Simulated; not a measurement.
# NiCoSn, r2SCAN: a self-consistent calculation at fixed positions

Program: an electronic-structure code (development build), plane waves with its own PAW datasets. The cell is a known structure type with other elements put in, at an estimated volume. It was generated, and needn't be a real material.

## Input

Lengths are in Å, energies in eV and positions fractional. Keys for the starting density, mixing and convergence are left out.

```yaml
crystal:
  lattice:
    - [0.0, 2.940904, 2.940904]
    - [2.940904, 0.0, 2.940904]
    - [2.940904, 2.940904, 0.0]
  atoms:
    - { symbol: Ni, position: [0.0, 0.0, 0.0] }
    - { symbol: Co, position: [0.25, 0.25, 0.25] }
    - { symbol: Sn, position: [0.5, 0.5, 0.5] }
kpoints:
  mp_grid: { grid: [5, 5, 5], shift: [0.0, 0.0, 0.0] }
magnetization:
  spin_polarized: false
scf:
  occupations: { method: gaussian, width: 0.0456 }
  lower_state_search: "off"
hamiltonian:
  pseudopotentials: { kind: paw }
  xc: r2scan
basis:
  ecutwfc: 500
```

## Result

- Free energy: -17014.4206 eV per cell, -5671.4735 eV per atom (its zero depends on the PAW datasets)
- Energy extrapolated to zero smearing: -17014.4195 eV per cell
- Valence electrons: 49
- k-points at the start of the run: 10
- Spin: not polarised

Electrons near each atom are the smooth valence density's integral over a sphere (radii in Å: Ni 1.38, Co 1.39, Sn 1.40). The spheres may overlap, only waves up to 11 Å⁻¹ are summed, and the values aren't ionic charges.

| Atom | Electrons |
|---|---|
| Ni 1 | 17.52 |
| Co 2 | 16.92 |
| Sn 3 | 12.49 |

Long-wave Fourier components of the smooth valence density, as the integral over the cell of the density times exp(-iG·r), in electrons:

| h k l | d, Å | Re | Im |
|---|---|---|---|
| 0 0 1 | 3.396 | 5.39 | -13.4 |
| 0 1 0 | 3.396 | 5.39 | -13.4 |
| 1 0 0 | 3.396 | 5.39 | -13.4 |
| 1 1 1 | 3.396 | 5.39 | 13.4 |
| 0 1 1 | 2.941 | 8.97 | 0.00 |
| 1 0 1 | 2.941 | 8.97 | 0.00 |
| 1 1 0 | 2.941 | 8.97 | 0.00 |
| 0 1 -1 | 2.079 | 26.2 | 0.00 |
| 1 0 -1 | 2.079 | 26.2 | 0.00 |
| 1 1 2 | 2.079 | 26.2 | 0.00 |
| 1 2 1 | 2.079 | 26.2 | 0.00 |
| 1 -1 0 | 2.079 | 26.2 | 0.00 |
| 2 1 1 | 2.079 | 26.2 | 0.00 |
| 0 1 2 | 1.773 | 5.06 | 8.50 |

This state isn't known to be the ground state. Spin polarisation was switched off, and a magnetic state may lie much lower.
